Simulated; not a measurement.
# Sn4Co4Er4, PBE: a self-consistent calculation at fixed positions

Program: an electronic-structure code (development build), plane waves with its own PAW datasets. The cell is strained, with displaced atoms. It was generated, and needn't be a real material.

## Input

Lengths are in Å, energies in eV and positions fractional. Keys for the starting density, mixing and convergence are left out.

```yaml
crystal:
  lattice:
    - [7.046104, 0.036783, -0.000984]
    - [0.023286, 4.469224, -0.021898]
    - [-0.001031, -0.036266, 7.361507]
  atoms:
    - { symbol: Sn, position: [0.766293, 0.263194, 0.616408] }
    - { symbol: Sn, position: [0.738359, 0.7501, 0.123839] }
    - { symbol: Sn, position: [0.264925, 0.250194, 0.866936] }
    - { symbol: Sn, position: [0.235749, 0.752084, 0.377877] }
    - { symbol: Co, position: [0.144329, 0.248488, 0.558087] }
    - { symbol: Co, position: [0.358579, 0.763427, 0.061477] }
    - { symbol: Co, position: [0.638234, 0.263586, 0.94004] }
    - { symbol: Co, position: [0.850444, 0.747319, 0.433593] }
    - { symbol: Er, position: [0.014515, 0.244749, 0.18449] }
    - { symbol: Er, position: [0.473516, 0.745274, 0.670906] }
    - { symbol: Er, position: [0.513879, 0.259894, 0.318864] }
    - { symbol: Er, position: [0.976936, 0.740108, 0.822941] }
kpoints:
  mp_grid: { grid: [3, 4, 3], shift: [0.5, 0.0, 0.0] }
magnetization:
  spin_polarized: false
scf:
  occupations: { method: fermi_dirac }
  lower_state_search: "off"
hamiltonian:
  pseudopotentials: { kind: paw }
  xc: pbe
basis:
  ecutwfc: 420
```

## Result

- Free energy: -92948.2792 eV per cell, -7745.6899 eV per atom (its zero depends on the PAW datasets)
- Energy extrapolated to zero smearing: -92947.1076 eV per cell
- Valence electrons: 212
- k-points at the start of the run: 19
- Spin: not polarised

Electrons near each atom are the smooth valence density's integral over a sphere (radii in Å: Sn 1.40, Co 1.39, Er 1.40). The spheres may overlap, only waves up to 11 Å⁻¹ are summed, and the values aren't ionic charges.

| Atom | Electrons |
|---|---|
| Sn 1 | 12.56 |
| Sn 2 | 12.60 |
| Sn 3 | 12.56 |
| Sn 4 | 12.61 |
| Co 5 | 16.67 |
| Co 6 | 16.57 |
| Co 7 | 16.57 |
| Co 8 | 16.66 |
| Er 9 | 20.13 |
| Er 10 | 20.16 |
| Er 11 | 20.15 |
| Er 12 | 20.13 |

Long-wave Fourier components of the smooth valence density, as its integral over the cell times exp(-iG·r), in electrons:

| h k l | d, Å | Re | Im |
|---|---|---|---|
| 0 0 1 | 7.361 | -1.99 | -1.73 |
| 1 0 0 | 7.046 | -0.76 | -0.39 |
| 1 0 -1 | 5.090 | -7.52 | 1.56 |
| 1 0 1 | 5.090 | -4.12 | 1.15 |
| 0 1 0 | 4.469 | -3.04 | 0.04 |
| 0 1 -1 | 3.837 | 12.2 | 2.92 |
| 0 1 1 | 3.804 | -10.2 | -1.74 |
| 1 1 0 | 3.792 | 0.32 | -3.32 |
| 1 -1 0 | 3.756 | 1.56 | -3.19 |
| 0 0 2 | 3.681 | -0.38 | 0.57 |
| 2 0 0 | 3.523 | 12.8 | 4.41 |
| 1 1 -1 | 3.382 | 9.44 | 2.63 |
| 1 1 1 | 3.359 | 8.99 | 0.47 |
| 1 -1 1 | 3.357 | -9.82 | -4.56 |

This state isn't known to be the ground state.
